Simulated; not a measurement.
# F2, r2SCAN: a self-consistent calculation at fixed positions

Program: an electronic-structure code (development build), plane waves with its own PAW datasets. The cell is a known structure type with other elements put in, at an estimated volume. It was generated, and needn't be a real material.

## Input

Lengths are in Å, energies in eV and positions fractional. Keys for the starting density, mixing and convergence are left out.

```yaml
crystal:
  lattice:
    - [1.254477, 2.172816, 0.0]
    - [-1.254477, 2.172816, 0.0]
    - [0.0, 0.0, 4.096813]
  atoms:
    - { symbol: F, position: [0.33333, 0.33334, 0.25] }
    - { symbol: F, position: [0.66666, 0.66667, 0.75] }
kpoints:
  mp_grid: { grid: [8, 8, 5], shift: [0.0, 0.0, 0.5] }
magnetization:
  spin_polarized: false
scf:
  occupations: { method: fermi_dirac }
  lower_state_search: "off"
hamiltonian:
  pseudopotentials: { kind: paw }
  xc: r2scan
basis:
  ecutwfc: 500
```

## Result

- Free energy: -1611.1787 eV per cell, -805.5893 eV per atom (its zero depends on the PAW datasets)
- Energy extrapolated to zero smearing: -1611.0751 eV per cell
- Valence electrons: 14
- k-points at the start of the run: 30
- Spin: not polarised

Electrons near each atom are the smooth valence density's integral over a sphere (radii in Å: F 0.96). The spheres may overlap, only waves up to 11 Å⁻¹ are summed, and the values aren't ionic charges.

| Atom | Electrons |
|---|---|
| F 1 | 6.26 |
| F 2 | 6.26 |

Long-wave Fourier components of the smooth valence density, as its integral over the cell times exp(-iG·r), in electrons:

| h k l | d, Å | Re | Im |
|---|---|---|---|
| 0 1 0 | 2.173 | -4.16 | 0.00 |
| 1 0 0 | 2.173 | -4.16 | 0.00 |
| 1 1 0 | 2.173 | -4.16 | 0.00 |
| 0 0 2 | 2.048 | -7.86 | 0.00 |
| 0 1 1 | 1.920 | -6.35 | 0.00 |
| 0 1 -1 | 1.920 | 6.35 | 0.00 |
| 1 0 1 | 1.920 | -6.35 | 0.00 |
| 1 0 -1 | 1.920 | 6.35 | 0.00 |
| 1 1 1 | 1.920 | 6.35 | 0.00 |
| 1 1 -1 | 1.920 | -6.35 | 0.00 |
| 0 1 2 | 1.490 | 2.57 | 0.00 |
| 0 1 -2 | 1.490 | 2.57 | 0.00 |
| 1 0 2 | 1.490 | 2.57 | 0.00 |
| 1 0 -2 | 1.490 | 2.57 | 0.00 |

This state isn't known to be the ground state.
